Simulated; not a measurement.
# P6N8, a composed functional: a self-consistent calculation at fixed positions

Program: an electronic-structure code (development build), plane waves with its own PAW datasets. The cell is a known structure type with other elements put in, then strained and with its atoms displaced. It was generated, and needn't be a real material.

## Input

Lengths are in Å, energies in eV and positions fractional. Keys for the starting density, mixing and convergence are left out.

```yaml
crystal:
  lattice:
    - [-0.027991, 4.287803, 4.2382]
    - [4.210615, -0.022959, 4.233168]
    - [4.188939, 4.261095, -0.001282]
  atoms:
    - { symbol: P, position: [0.623497, 0.622923, 0.629503] }
    - { symbol: P, position: [0.122538, 0.613922, 0.632151] }
    - { symbol: P, position: [0.619094, 0.628972, 0.127746] }
    - { symbol: P, position: [0.634333, 0.119867, 0.635793] }
    - { symbol: P, position: [0.002937, 0.999974, 0.004067] }
    - { symbol: P, position: [0.256553, 0.258599, 0.230371] }
    - { symbol: "N", position: [0.398236, 0.395637, 0.374329] }
    - { symbol: "N", position: [0.417143, 0.837499, 0.882679] }
    - { symbol: "N", position: [0.386825, 0.407658, 0.833472] }
    - { symbol: "N", position: [0.856941, 0.399509, 0.888539] }
    - { symbol: "N", position: [0.84769, 0.391303, 0.376711] }
    - { symbol: "N", position: [0.870541, 0.881834, 0.866] }
    - { symbol: "N", position: [0.390425, 0.861006, 0.388647] }
    - { symbol: "N", position: [0.859141, 0.870872, 0.390697] }
kpoints:
  mp_grid: { grid: [4, 4, 4], shift: [0.5, 0.0, 0.0] }
magnetization:
  spin_polarized: false
scf:
  occupations: { method: methfessel_paxton, width: 0.0625 }
  lower_state_search: "off"
hamiltonian:
  pseudopotentials: { kind: paw }
  xc: { exchange: r2scan, correlation: pbesol }
basis:
  ecutwfc: 500
```

## Result

- Free energy: -7644.3432 eV per cell, -546.0245 eV per atom (its zero depends on the PAW datasets)
- Energy extrapolated to zero smearing: -7644.3434 eV per cell
- Valence electrons: 70
- k-points at the start of the run: 32
- Spin: not polarised

Electrons near each atom are the smooth valence density's integral over a sphere (radii in Å: P 1.39, N 1.02). The spheres may overlap, only waves up to 11 Å⁻¹ are summed, and the values aren't ionic charges.

| Atom | Electrons |
|---|---|
| P 1 | 5.18 |
| P 2 | 4.83 |
| P 3 | 5.27 |
| P 4 | 4.85 |
| P 5 | 4.95 |
| P 6 | 4.72 |
| N 7 | 4.86 |
| N 8 | 4.90 |
| N 9 | 4.96 |
| N 10 | 4.87 |
| N 11 | 4.84 |
| N 12 | 4.87 |
| N 13 | 4.82 |
| N 14 | 4.86 |

Long-wave Fourier components of the smooth valence density, as its integral over the cell times exp(-iG·r), in electrons:

| h k l | d, Å | Re | Im |
|---|---|---|---|
| 1 0 0 | 4.925 | -4.29 | 4.43 |
| 0 1 0 | 4.917 | -4.16 | 4.08 |
| 0 0 1 | 4.884 | -1.93 | 2.51 |
| 1 1 1 | 4.882 | -2.97 | -2.51 |
| 1 0 1 | 4.286 | 0.66 | -0.11 |
| 1 1 0 | 4.236 | 1.70 | -0.09 |
| 0 1 1 | 4.214 | -0.65 | -0.27 |
| 1 -1 0 | 3.022 | 3.80 | 1.57 |
| 2 1 1 | 3.014 | 3.57 | 0.52 |
| 0 1 -1 | 3.011 | 3.38 | 0.41 |
| 1 0 -1 | 2.990 | 3.32 | 0.20 |
| 1 1 2 | 2.987 | 3.17 | -1.59 |
| 1 2 1 | 2.985 | 3.31 | 2.12 |
| 2 0 1 | 2.587 | 2.89 | 2.44 |

This state isn't known to be the ground state.
